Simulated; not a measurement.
# LuN6RuBa2, PBE: a self-consistent calculation at fixed positions

Program: an electronic-structure code (development build), plane waves with its own PAW datasets. The cell is a known structure type with other elements put in, at an estimated volume. It was generated, and needn't be a real material.

## Input

Lengths are in Å, energies in eV and positions fractional. Keys for the starting density, mixing and convergence are left out.

```yaml
crystal:
  lattice:
    - [0.0, 4.20074, 4.20074]
    - [4.20074, 0.0, 4.20074]
    - [4.20074, 4.20074, 0.0]
  atoms:
    - { symbol: Lu, position: [0.0, 0.0, 0.0] }
    - { symbol: "N", position: [0.7369, 0.2631, 0.2631] }
    - { symbol: "N", position: [0.2631, 0.7369, 0.2631] }
    - { symbol: "N", position: [0.2631, 0.7369, 0.7369] }
    - { symbol: "N", position: [0.7369, 0.2631, 0.7369] }
    - { symbol: "N", position: [0.2631, 0.2631, 0.7369] }
    - { symbol: "N", position: [0.7369, 0.7369, 0.2631] }
    - { symbol: Ru, position: [0.5, 0.5, 0.5] }
    - { symbol: Ba, position: [0.25, 0.25, 0.25] }
    - { symbol: Ba, position: [0.75, 0.75, 0.75] }
kpoints:
  mp_grid: { grid: [4, 4, 4], shift: [0.0, 0.0, 0.0] }
magnetization:
  spin_polarized: false
scf:
  occupations: { method: fermi_dirac }
  lower_state_search: "off"
hamiltonian:
  pseudopotentials: { kind: paw }
  xc: pbe
basis:
  ecutwfc: 420
```

## Result

- Free energy: -34813.4531 eV per cell, -3481.3453 eV per atom (its zero depends on the PAW datasets)
- Energy extrapolated to zero smearing: -34813.3023 eV per cell
- Valence electrons: 91
- k-points at the start of the run: 8
- Spin: not polarised

Electrons near each atom are the smooth valence density's integral over a sphere (radii in Å: Lu 1.40, N 1.02, Ru 1.40, Ba 1.40). The spheres may overlap, only waves up to 11 Å⁻¹ are summed, and the values aren't ionic charges.

| Atom | Electrons |
|---|---|
| Lu 1 | 23.42 |
| N 2 | 4.70 |
| N 3 | 4.70 |
| N 4 | 4.70 |
| N 5 | 4.70 |
| N 6 | 4.70 |
| N 7 | 4.70 |
| Ru 8 | 15.88 |
| Ba 9 | 7.41 |
| Ba 10 | 7.41 |

Long-wave Fourier components of the smooth valence density, as its integral over the cell times exp(-iG·r), in electrons:

| h k l | d, Å | Re | Im |
|---|---|---|---|
| 0 0 1 | 4.851 | 6.29 | 0.00 |
| 0 1 0 | 4.851 | 6.29 | 0.00 |
| 1 0 0 | 4.851 | 6.29 | 0.00 |
| 1 1 1 | 4.851 | 6.29 | 0.00 |
| 0 1 1 | 4.201 | 29.4 | 0.00 |
| 1 0 1 | 4.201 | 29.4 | 0.00 |
| 1 1 0 | 4.201 | 29.4 | 0.00 |
| 0 1 -1 | 2.970 | 26.6 | 0.00 |
| 1 0 -1 | 2.970 | 26.6 | 0.00 |
| 1 1 2 | 2.970 | 26.6 | 0.00 |
| 1 2 1 | 2.970 | 26.6 | 0.00 |
| 1 -1 0 | 2.970 | 26.6 | 0.00 |
| 2 1 1 | 2.970 | 26.6 | 0.00 |
| 0 1 2 | 2.533 | 7.95 | 0.00 |

This state isn't known to be the ground state.
